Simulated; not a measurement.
# Ru2La2O4, PBE with spin-orbit coupling: a self-consistent calculation at fixed positions

Program: an electronic-structure code (development build), plane waves with its own PAW datasets. The cell is a known structure type with other elements put in, at an estimated volume. It was generated, and needn't be a real material.

## Input

Lengths are in Å, energies in eV and positions fractional. Keys for the starting density, mixing and convergence are left out.

```yaml
crystal:
  lattice:
    - [0.0, 5.602982, 0.0]
    - [3.234884, 0.0, 0.0]
    - [0.0, -1.867657, 5.891928]
  atoms:
    - { symbol: Ru, position: [0.0, 0.5, 0.5], spin: 2, spin_axis: [0.0, -0.30217, 0.95325] }
    - { symbol: Ru, position: [0.5, 0.0, 0.5], spin: 2, spin_axis: [0.0, -0.30217, 0.95325] }
    - { symbol: La, position: [0.0, 0.0, 0.0] }
    - { symbol: La, position: [0.5, 0.5, 0.0] }
    - { symbol: O, position: [0.235, 0.0, 0.705] }
    - { symbol: O, position: [0.735, 0.5, 0.705] }
    - { symbol: O, position: [0.265, 0.5, 0.295] }
    - { symbol: O, position: [0.765, 0.0, 0.295] }
kpoints:
  mp_grid: { grid: [4, 6, 3], shift: [0.0, 0.0, 0.5] }
magnetization:
  noncollinear: true
  spin_orbit: true
scf:
  occupations: { method: fermi_dirac, width: 0.1101 }
hamiltonian:
  pseudopotentials: { kind: paw_fr }
  xc: pbe
basis:
  ecutwfc: 420
```

## Result

- Free energy: -26540.7422 eV per cell, -3317.5928 eV per atom (its zero depends on the PAW datasets)
- Energy extrapolated to zero smearing: -26540.6630 eV per cell
- Valence electrons: 78
- k-points at the start of the run: 28
- Spin: spinor wavefunctions, with every site's spin moment under 0.01 μB

Electrons near each atom are the smooth valence density's integral over a sphere (radii in Å: Ru 1.40, La 1.40, O 0.95). The spheres may overlap, only waves up to 11 Å⁻¹ are summed, and the values aren't ionic charges.

| Atom | Electrons |
|---|---|
| Ru 1 | 14.98 |
| Ru 2 | 14.98 |
| La 3 | 8.49 |
| La 4 | 8.49 |
| O 5 | 5.64 |
| O 6 | 5.64 |
| O 7 | 5.64 |
| O 8 | 5.64 |

Long-wave Fourier components of the smooth valence density, as its integral over the cell times exp(-iG·r), in electrons:

| h k l | d, Å | Re | Im |
|---|---|---|---|
| 0 0 1 | 5.892 | -17.4 | 0.00 |
| 0 0 2 | 2.946 | 12.1 | 0.00 |
| 1 1 0 | 2.767 | -9.44 | 0.00 |
| 1 -1 0 | 2.767 | -9.44 | 0.00 |
| 2 0 -1 | 2.767 | -9.43 | 0.00 |
| 2 0 0 | 2.671 | 7.63 | 0.00 |
| 1 1 -1 | 2.671 | 7.63 | 0.00 |
| 1 -1 -1 | 2.671 | 7.63 | 0.00 |
| 1 1 1 | 2.366 | 33.2 | 0.00 |
| 1 -1 1 | 2.366 | 33.2 | 0.00 |
| 2 0 -2 | 2.366 | 33.3 | 0.00 |
| 2 0 1 | 2.196 | -3.58 | 0.00 |
| 1 1 -2 | 2.196 | -3.58 | 0.00 |
| 1 -1 -2 | 2.196 | -3.58 | 0.00 |

This state isn't known to be the ground state.
